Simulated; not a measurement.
# Nb2P2S4Ge2Zr2, PBE: a self-consistent calculation at fixed positions

Program: an electronic-structure code (development build), plane waves with its own PAW datasets. The cell is a stack of two films. It was generated, and needn't be a real material.

## Input

Lengths are in Å, energies in eV and positions fractional. Keys for the starting density, mixing and convergence are left out.

```yaml
crystal:
  lattice:
    - [3.566166, -0.000111, 0.054937]
    - [0.000131, -4.018695, -0.031295]
    - [0.227321, 0.109447, 14.657965]
  atoms:
    - { symbol: Nb, position: [0.78848, 0.382832, 0.054144] }
    - { symbol: Nb, position: [0.282348, 0.91551, 0.288176] }
    - { symbol: P, position: [0.798066, 0.615339, 0.39762] }
    - { symbol: P, position: [0.781112, 0.135496, 0.390425] }
    - { symbol: S, position: [0.794492, 0.879138, 0.131386] }
    - { symbol: S, position: [0.302471, 0.384329, 0.205626] }
    - { symbol: Ge, position: [0.711492, 0.524685, 0.547096] }
    - { symbol: Ge, position: [0.197638, 0.009911, 0.544883] }
    - { symbol: Zr, position: [0.18088, 0.507008, 0.670553] }
    - { symbol: Zr, position: [0.666865, 0.025437, 0.897147] }
    - { symbol: S, position: [0.205324, 0.522046, 0.842742] }
    - { symbol: S, position: [0.680961, 0.023129, 0.726707] }
kpoints:
  mp_grid: { grid: [5, 5, 2], shift: [0.0, 0.5, 0.0] }
magnetization:
  spin_polarized: false
scf:
  occupations: { method: fermi_dirac }
  lower_state_search: "off"
hamiltonian:
  pseudopotentials: { kind: paw }
  xc: pbe
basis:
  ecutwfc: 420
```

## Result

- Free energy: -31183.4536 eV per cell, -2598.6211 eV per atom (its zero depends on the PAW datasets)
- Energy extrapolated to zero smearing: -31183.3197 eV per cell
- Valence electrons: 112
- k-points at the start of the run: 26
- Spin: not polarised

Electrons near each atom are the smooth valence density's integral over a sphere (radii in Å: Nb 1.40, P 1.39, S 1.32, Ge 1.40, Zr 1.40). The spheres may overlap, only waves up to 11 Å⁻¹ are summed, and the values aren't ionic charges.

| Atom | Electrons |
|---|---|
| Nb 1 | 11.44 |
| Nb 2 | 11.62 |
| P 3 | 5.48 |
| P 4 | 5.50 |
| S 5 | 5.60 |
| S 6 | 5.59 |
| Ge 7 | 13.47 |
| Ge 8 | 13.05 |
| Zr 9 | 10.29 |
| Zr 10 | 10.03 |
| S 11 | 5.42 |
| S 12 | 5.45 |

Long-wave Fourier components of the smooth valence density, as its integral over the cell times exp(-iG·r), in electrons:

| h k l | d, Å | Re | Im |
|---|---|---|---|
| 0 0 1 | 14.651 | -13.4 | 3.33 |
| 0 0 2 | 7.326 | 7.74 | -11.3 |
| 0 0 3 | 4.884 | -4.33 | 15.6 |
| 0 1 0 | 4.018 | 0.69 | -1.64 |
| 0 1 -1 | 3.890 | -1.28 | -1.02 |
| 0 1 1 | 3.860 | 2.31 | -13.1 |
| 0 0 4 | 3.663 | -0.07 | -18.7 |
| 1 0 0 | 3.565 | 1.17 | 4.45 |
| 0 1 -2 | 3.546 | -2.40 | -19.8 |
| 0 1 2 | 3.501 | -7.29 | 8.97 |
| 1 0 1 | 3.489 | -4.17 | 12.8 |
| 1 0 -1 | 3.439 | -1.39 | 11.4 |
| 1 0 2 | 3.245 | 1.63 | 12.5 |
| 1 0 -2 | 3.167 | 4.03 | 23.5 |

This state isn't known to be the ground state.
